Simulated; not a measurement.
# Y2H4CdPd, BLYP: a self-consistent calculation at fixed positions

Program: an electronic-structure code (development build), plane waves with its own PAW datasets. The cell is a stack of two films. It was generated, and needn't be a real material.

## Input

Lengths are in Å, energies in eV and positions fractional. Keys for the starting density, mixing and convergence are left out.

```yaml
crystal:
  lattice:
    - [3.59633, 0.109475, 0.009319]
    - [0.998907, 3.195785, 0.08386]
    - [0.025, 0.257243, 9.57202]
  atoms:
    - { symbol: "Y", position: [0.808847, 0.406249, 0.166094] }
    - { symbol: "Y", position: [0.018267, 0.811103, 0.485255] }
    - { symbol: H, position: [0.105099, 0.75178, 0.241457] }
    - { symbol: H, position: [0.384465, 0.099569, 0.552076] }
    - { symbol: H, position: [0.429823, 0.108009, 0.062847] }
    - { symbol: H, position: [0.696446, 0.473844, 0.399549] }
    - { symbol: Cd, position: [0.076453, 0.898526, 0.912381] }
    - { symbol: Pd, position: [0.567372, 0.37626, 0.762175] }
kpoints:
  mp_grid: { grid: [5, 6, 2], shift: [0.0, 0.0, 0.5] }
magnetization:
  spin_polarized: false
scf:
  occupations: { method: fermi_dirac }
  lower_state_search: "off"
hamiltonian:
  pseudopotentials: { kind: paw }
  xc: blyp
basis:
  ecutwfc: 420
```

## Result

- Free energy: -23045.7154 eV per cell, -2880.7144 eV per atom (its zero depends on the PAW datasets)
- Energy extrapolated to zero smearing: -23045.6737 eV per cell
- Valence electrons: 64
- k-points at the start of the run: 30
- Spin: not polarised

Electrons near each atom are the smooth valence density's integral over a sphere (radii in Å: Y 1.40, H 0.66, Cd 1.40, Pd 1.40). The spheres may overlap, only waves up to 11 Å⁻¹ are summed, and the values aren't ionic charges.

| Atom | Electrons |
|---|---|
| Y 1 | 8.99 |
| Y 2 | 8.93 |
| H 3 | 0.73 |
| H 4 | 0.70 |
| H 5 | 0.67 |
| H 6 | 0.72 |
| Cd 7 | 18.98 |
| Pd 8 | 17.29 |

Long-wave Fourier components of the smooth valence density, as its integral over the cell times exp(-iG·r), in electrons:

| h k l | d, Å | Re | Im |
|---|---|---|---|
| 0 0 1 | 9.562 | 11.9 | 15.9 |
| 0 0 2 | 4.781 | -2.76 | 11.5 |
| 1 0 0 | 3.400 | 8.41 | 2.85 |
| 1 0 -1 | 3.215 | 2.56 | 5.10 |
| 1 0 1 | 3.192 | 8.23 | -9.60 |
| 0 0 3 | 3.187 | -15.1 | 0.29 |
| 0 1 0 | 3.161 | 0.49 | 1.51 |
| 0 1 1 | 3.049 | 7.60 | 1.35 |
| 0 1 -1 | 2.955 | 2.43 | -1.18 |
| 1 1 0 | 2.821 | 25.8 | 5.44 |
| 1 0 -2 | 2.786 | 10.0 | -18.3 |
| 1 0 2 | 2.756 | 24.4 | -1.40 |
| 1 1 1 | 2.733 | 1.53 | 11.3 |
| 0 1 2 | 2.703 | 7.44 | 24.8 |

This state isn't known to be the ground state.
